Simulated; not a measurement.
# F6CrHg, BLYP +U: a self-consistent calculation at fixed positions

Program: an electronic-structure code (development build), plane waves with its own PAW datasets. The cell matches entry 1525284 of the Crystallography Open Database, at 1.035 times its volume per atom.

## Input

Lengths are in Å, energies in eV and positions fractional. Keys for the starting density, mixing and convergence are left out.

```yaml
crystal:
  lattice:
    - [5.187296, 0.0, 0.0]
    - [-2.593648, 4.492332, 0.0]
    - [0.0, -2.994884, 4.809983]
  atoms:
    - { symbol: F, position: [0.2385, 0.857, 0.7855] }
    - { symbol: F, position: [0.9285, 0.167, 0.7855] }
    - { symbol: F, position: [0.6185, 0.547, 0.7855] }
    - { symbol: F, position: [0.7615, 0.143, 0.2145] }
    - { symbol: F, position: [0.0715, 0.833, 0.2145] }
    - { symbol: F, position: [0.3815, 0.453, 0.2145] }
    - { symbol: Cr, position: [0.0, 0.0, 0.0], spin: 3.0 }
    - { symbol: Hg, position: [0.5, 0.0, 0.5] }
kpoints:
  mp_grid: { grid: [4, 5, 4], shift: [0.5, 0.5, 0.5] }
magnetization:
  spin_polarized: true
scf:
  occupations: { method: fermi_dirac }
hamiltonian:
  pseudopotentials: { kind: paw }
  xc: blyp
  hubbard:
    projectors: all-electron-ortho-atomic
    sites: [{ species: Cr, l: d, u: 3.74, j: 0.92 }]
    double_counting: amf
basis:
  ecutwfc: 420
```

## Result

- Free energy: -22091.3812 eV per cell, -2761.4227 eV per atom (its zero depends on the PAW datasets)
- Energy extrapolated to zero smearing: -22091.3792 eV per cell
- Valence electrons: 76
- k-points at the start of the run: 40
- Spin: collinear
- Total spin moment of the cell: about 2.0 μB

Electrons near each atom are the smooth valence density's integral over a sphere (radii in Å: F 0.96, Cr 1.40, Hg 1.40). The spheres may overlap, only waves up to 11 Å⁻¹ are summed, and the values aren't ionic charges. The spin moments are the program's own, from other spheres that don't overlap.

| Atom | Electrons | Spin moment, μB |
|---|---|---|
| F 1 | 6.67 | 0.06 |
| F 2 | 6.67 | 0.06 |
| F 3 | 6.67 | 0.06 |
| F 4 | 6.67 | 0.06 |
| F 5 | 6.67 | 0.06 |
| F 6 | 6.67 | 0.06 |
| Cr 7 | 14.11 | 1.36 |
| Hg 8 | 18.36 | 0.02 |

Eigenvalues of the Hubbard occupation matrices (spin up; spin down):

- Cr 7 3d: 0.20 0.29 0.29 0.97 0.97; 0.14 0.14 0.29 0.34 0.34

Long-wave Fourier components of the smooth valence density, as its integral over the cell times exp(-iG·r), in electrons:

| h k l | d, Å | Re | Im |
|---|---|---|---|
| 0 0 1 | 4.810 | 3.69 | 0.00 |
| 0 1 -1 | 4.289 | -1.63 | 0.00 |
| 1 0 0 | 4.289 | -1.63 | 0.00 |
| 1 -1 0 | 4.289 | -1.63 | 0.00 |
| 0 1 0 | 3.813 | 26.8 | 0.00 |
| 1 0 -1 | 3.813 | 26.8 | 0.00 |
| 1 -1 1 | 3.813 | 26.8 | 0.00 |
| 0 1 -2 | 2.813 | 19.9 | 0.00 |
| 1 0 1 | 2.813 | 19.9 | 0.00 |
| 1 -1 -1 | 2.813 | 19.9 | 0.00 |
| 1 1 -1 | 2.594 | 4.57 | 0.00 |
| 1 -2 1 | 2.594 | 4.57 | 0.00 |
| 2 -1 0 | 2.594 | 4.57 | 0.00 |
| 0 1 1 | 2.428 | -3.98 | 0.00 |

This state isn't known to be the ground state.
